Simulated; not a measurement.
# Si2Cu2Lu2, HSE06: a self-consistent calculation at fixed positions

Program: an electronic-structure code (development build), plane waves with its own PAW datasets. The cell is strained, with displaced atoms. It was generated, and needn't be a real material.

## Input

Lengths are in Å, energies in eV and positions fractional. Keys for the starting density, mixing and convergence are left out.

```yaml
crystal:
  lattice:
    - [2.088253, 3.666099, -0.011639]
    - [-2.045707, 3.641535, -0.01845]
    - [0.01161, -0.029612, 7.06076]
  atoms:
    - { symbol: Si, position: [0.315627, 0.307257, 0.736924] }
    - { symbol: Si, position: [0.664928, 0.643648, 0.274348] }
    - { symbol: Cu, position: [0.314835, 0.372087, 0.234365] }
    - { symbol: Cu, position: [0.631083, 0.646079, 0.747727] }
    - { symbol: Lu, position: [0.987441, 0.010163, 0.959227] }
    - { symbol: Lu, position: [0.983531, 0.010093, 0.492667] }
kpoints:
  mp_grid: { grid: [3, 3, 2], shift: [0, 0, 0] }
magnetization:
  spin_polarized: false
scf:
  occupations: { method: fermi_dirac }
hamiltonian:
  pseudopotentials: { kind: paw }
  xc: hse06
basis:
  ecutwfc: 420
```

## Result

The hybrid ran on the mesh above. Its free energy and density were then corrected to a 5×5×3 mesh, by adding the change that a PBE run showed between the two meshes.

- Free energy: -43988.5888 eV per cell, -7331.4315 eV per atom (its zero depends on the PAW datasets)
- Valence electrons: 96
- k-points at the start of the run: 10
- Spin: not polarised

Electrons near each atom are the smooth valence density's integral over a sphere (radii in Å: Si 1.40, Cu 1.40, Lu 1.40). The spheres may overlap, only waves up to 11 Å⁻¹ are summed, and the values aren't ionic charges.

| Atom | Electrons |
|---|---|
| Si 1 | 3.57 |
| Si 2 | 3.48 |
| Cu 3 | 18.76 |
| Cu 4 | 18.90 |
| Lu 5 | 22.87 |
| Lu 6 | 22.90 |

Long-wave Fourier components of the smooth valence density, as the integral over the cell of the density times exp(-iG·r), in electrons:

| h k l | d, Å | Re | Im |
|---|---|---|---|
| 0 0 1 | 7.061 | 0.01 | 4.85 |
| 1 1 0 | 3.654 | 27.3 | -0.38 |
| 1 0 0 | 3.616 | 19.1 | 0.41 |
| 0 1 0 | 3.580 | 15.5 | -1.53 |
| 0 0 2 | 3.530 | 0.84 | 7.70 |
| 1 1 -1 | 3.256 | -27.5 | -5.19 |
| 1 1 1 | 3.234 | 25.6 | 7.71 |
| 1 0 -1 | 3.220 | 21.9 | -1.62 |
| 1 0 1 | 3.217 | -23.5 | -2.57 |
| 0 1 -1 | 3.202 | 18.9 | -6.59 |
| 0 1 1 | 3.184 | -21.5 | 4.01 |
| 1 1 -2 | 2.549 | 34.6 | -8.03 |
| 1 1 2 | 2.528 | 38.6 | 12.0 |
| 1 0 -2 | 2.528 | 46.4 | -5.18 |

This state isn't known to be the ground state.
